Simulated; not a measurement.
# Bi2P4Br2Sr2, r2SCAN: a self-consistent calculation at fixed positions

Program: an electronic-structure code (development build), plane waves with its own PAW datasets. The cell is a known structure type with other elements put in, at an estimated volume. It was generated, and needn't be a real material.

## Input

Lengths are in Å, energies in eV and positions fractional. Keys for the starting density, mixing and convergence are left out.

```yaml
crystal:
  lattice:
    - [6.107059, 0.0, 0.0]
    - [3.053529, -6.789703, 0.0]
    - [0.0, 0.0, -5.978302]
  atoms:
    - { symbol: Bi, position: [0.0796, 0.8408, 0.75] }
    - { symbol: Bi, position: [0.9204, 0.1592, 0.25] }
    - { symbol: P, position: [0.247, 0.0, 0.0] }
    - { symbol: P, position: [0.753, 0.0, 0.5] }
    - { symbol: P, position: [0.753, 0.0, 0.0] }
    - { symbol: P, position: [0.247, 0.0, 0.5] }
    - { symbol: Br, position: [0.7456, 0.5088, 0.75] }
    - { symbol: Br, position: [0.2544, 0.4912, 0.25] }
    - { symbol: Sr, position: [0.3943, 0.2114, 0.75] }
    - { symbol: Sr, position: [0.6057, 0.7886, 0.25] }
kpoints:
  mp_grid: { grid: [3, 3, 3], shift: [0.0, 0.0, 0.0] }
magnetization:
  spin_polarized: false
scf:
  occupations: { method: cold, width: 0.2874 }
  lower_state_search: "off"
hamiltonian:
  pseudopotentials: { kind: paw }
  xc: r2scan
basis:
  ecutwfc: 500
```

## Result

- Free energy: -40551.8210 eV per cell, -4055.1821 eV per atom (its zero depends on the PAW datasets)
- Energy extrapolated to zero smearing: -40551.8024 eV per cell
- Valence electrons: 84
- k-points at the start of the run: 8
- Spin: not polarised

Electrons near each atom are the smooth valence density's integral over a sphere (radii in Å: Bi 1.40, P 1.39, Br 1.40, Sr 1.40). The spheres may overlap, only waves up to 11 Å⁻¹ are summed, and the values aren't ionic charges.

| Atom | Electrons |
|---|---|
| Bi 1 | 13.26 |
| Bi 2 | 13.26 |
| P 3 | 4.96 |
| P 4 | 4.96 |
| P 5 | 4.96 |
| P 6 | 4.96 |
| Br 7 | 6.06 |
| Br 8 | 6.06 |
| Sr 9 | 8.37 |
| Sr 10 | 8.37 |

Long-wave Fourier components of the smooth valence density, as its integral over the cell times exp(-iG·r), in electrons:

| h k l | d, Å | Re | Im |
|---|---|---|---|
| 0 1 0 | 6.790 | 22.5 | 0.00 |
| 1 0 0 | 5.570 | 9.07 | 0.00 |
| 1 1 0 | 5.570 | 9.07 | 0.00 |
| 0 1 1 | 4.487 | -5.69 | 0.00 |
| 0 1 -1 | 4.487 | 5.69 | 0.00 |
| 1 0 1 | 4.075 | 8.55 | 0.00 |
| 1 0 -1 | 4.075 | -8.55 | 0.00 |
| 1 1 1 | 4.075 | -8.55 | 0.00 |
| 1 1 -1 | 4.075 | 8.55 | 0.00 |
| 1 2 0 | 3.636 | 6.62 | 0.00 |
| 1 -1 0 | 3.636 | 6.62 | 0.00 |
| 0 2 0 | 3.395 | -0.73 | 0.00 |
| 1 -1 1 | 3.107 | 31.4 | 0.00 |
| 1 -1 -1 | 3.107 | -31.4 | 0.00 |

This state isn't known to be the ground state.
